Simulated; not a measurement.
# Ga4PbCu, PBE with spin-orbit coupling: a self-consistent calculation at fixed positions

Program: an electronic-structure code (development build), plane waves with its own PAW datasets. The cell is a crystal's, with a point defect. It was generated, and needn't be a real material.

## Input

Lengths are in Å, energies in eV and positions fractional. Keys for the starting density, mixing and convergence are left out.

```yaml
crystal:
  lattice:
    - [6.080986, 0.10057, -0.004572]
    - [0.050285, 2.924894, -0.011763]
    - [-0.004717, -0.02427, 6.184067]
  atoms:
    - { symbol: Ga, position: [0.233625, 0.563654, 0.345563] }
    - { symbol: Ga, position: [0.773859, 0.483706, 0.298206] }
    - { symbol: Ga, position: [0.255155, 0.546089, 0.701486] }
    - { symbol: Ga, position: [0.72923, 0.504579, 0.709968] }
    - { symbol: Pb, position: [0.973363, 0.970816, 0.012606] }
    - { symbol: Cu, position: [0.463795, 0.946677, 0.99814], spin: 1, spin_axis: [-0.00076, -0.00392, 0.99999] }
kpoints:
  mp_grid: { grid: [3, 6, 3], shift: [0.5, 0.5, 0.0] }
magnetization:
  noncollinear: true
  spin_orbit: true
scf:
  occupations: { method: fermi_dirac }
hamiltonian:
  pseudopotentials: { kind: paw_fr }
  xc: pbe
basis:
  ecutwfc: 420
```

## Result

- Free energy: -33699.9447 eV per cell, -5616.6575 eV per atom (its zero depends on the PAW datasets)
- Energy extrapolated to zero smearing: -33699.9014 eV per cell
- Valence electrons: 85
- k-points at the start of the run: 54
- Spin: spinor wavefunctions, with every site's spin moment under 0.01 μB

Electrons near each atom are the smooth valence density's integral over a sphere (radii in Å: Ga 1.40, Pb 1.40, Cu 1.40). The spheres may overlap, only waves up to 11 Å⁻¹ are summed, and the values aren't ionic charges.

| Atom | Electrons |
|---|---|
| Ga 1 | 12.08 |
| Ga 2 | 12.08 |
| Ga 3 | 12.15 |
| Ga 4 | 11.97 |
| Pb 5 | 12.45 |
| Cu 6 | 18.33 |

Long-wave Fourier components of the smooth valence density, as its integral over the cell times exp(-iG·r), in electrons:

| h k l | d, Å | Re | Im |
|---|---|---|---|
| 0 0 1 | 6.184 | 12.9 | 0.94 |
| 1 0 0 | 6.078 | -4.59 | -2.19 |
| 1 0 -1 | 4.338 | -8.28 | 6.43 |
| 1 0 1 | 4.332 | -5.44 | -3.72 |
| 0 0 2 | 3.092 | -4.11 | 3.26 |
| 2 0 0 | 3.039 | -15.3 | 8.02 |
| 0 1 0 | 2.924 | -13.9 | 11.5 |
| 1 0 -2 | 2.757 | -9.69 | -7.25 |
| 1 0 2 | 2.754 | -4.53 | -5.56 |
| 2 0 -1 | 2.729 | 28.0 | 10.8 |
| 2 0 1 | 2.726 | 33.4 | 7.14 |
| 1 1 0 | 2.670 | 0.17 | -5.84 |
| 0 1 -1 | 2.651 | 31.3 | 5.12 |
| 0 1 1 | 2.635 | 29.9 | 1.51 |

This state isn't known to be the ground state.
